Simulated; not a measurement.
# EuRh, a composed functional: a self-consistent calculation at fixed positions

Program: an electronic-structure code (development build), plane waves with its own PAW datasets. The cell is a known structure type with other elements put in, at an estimated volume. It was generated, and needn't be a real material.

## Input

Lengths are in Å, energies in eV and positions fractional. Keys for the starting density, mixing and convergence are left out.

```yaml
crystal:
  lattice:
    - [0.0, 2.57750898, 2.57750898]
    - [2.57750898, 0.0, 2.57750898]
    - [2.57750898, 2.57750898, 0.0]
  atoms:
    - { symbol: Eu, position: [0.5, 0.5, 0.5], spin: 7.0 }
    - { symbol: Rh, position: [0.0, 0.0, 0.0], spin: 1.0 }
kpoints:
  mp_grid: { grid: [4, 4, 4], shift: [0, 0, 0] }
magnetization:
  spin_polarized: true
scf:
  occupations: { method: fermi_dirac }
hamiltonian:
  pseudopotentials: { kind: paw }
  xc:
    exchange: pbe
    correlation: pbe
    exx: { coeff: 0.13, omega: 0.168 }
basis:
  ecutwfc: 420
```

## Result

The hybrid ran on the mesh above. Its free energy and density were then corrected to a 6×6×6 mesh, by adding the change that a PBE run showed between the two meshes.

- Free energy: -15170.1357 eV per cell, -7585.0679 eV per atom (its zero depends on the PAW datasets)
- Valence electrons: 34
- Spin: collinear
- Total spin moment of the cell: about 6.5 μB

Electrons near each atom are the smooth valence density's integral over a sphere (radii in Å: Eu 1.40, Rh 1.40). The spheres may overlap, only waves up to 11 Å⁻¹ are summed, and the values aren't ionic charges. The spin moments are the program's own, from other spheres that don't overlap.

| Atom | Electrons | Spin moment, μB |
|---|---|---|
| Eu 1 | 15.42 | 6.26 |
| Rh 2 | 16.83 | -0.12 |

Long-wave Fourier components of the smooth valence density, as its integral over the cell times exp(-iG·r), in electrons:

| h k l | d, Å | Re | Im |
|---|---|---|---|
| 0 0 1 | 2.976 | 1.15 | 0.00 |
| 0 1 0 | 2.976 | 1.15 | 0.00 |
| 1 0 0 | 2.976 | 1.15 | 0.00 |
| 1 1 1 | 2.976 | 1.15 | 0.00 |
| 0 1 1 | 2.578 | 17.6 | 0.00 |
| 1 0 1 | 2.578 | 17.6 | 0.00 |
| 1 1 0 | 2.578 | 17.6 | 0.00 |
| 0 1 -1 | 1.823 | 10.7 | 0.00 |
| 1 0 -1 | 1.823 | 10.7 | 0.00 |
| 1 1 2 | 1.823 | 10.7 | 0.00 |
| 1 -1 0 | 1.823 | 10.7 | 0.00 |
| 1 2 1 | 1.823 | 10.7 | 0.00 |
| 2 1 1 | 1.823 | 10.7 | 0.00 |
| 0 1 2 | 1.554 | 0.64 | 0.00 |

This state isn't known to be the ground state.
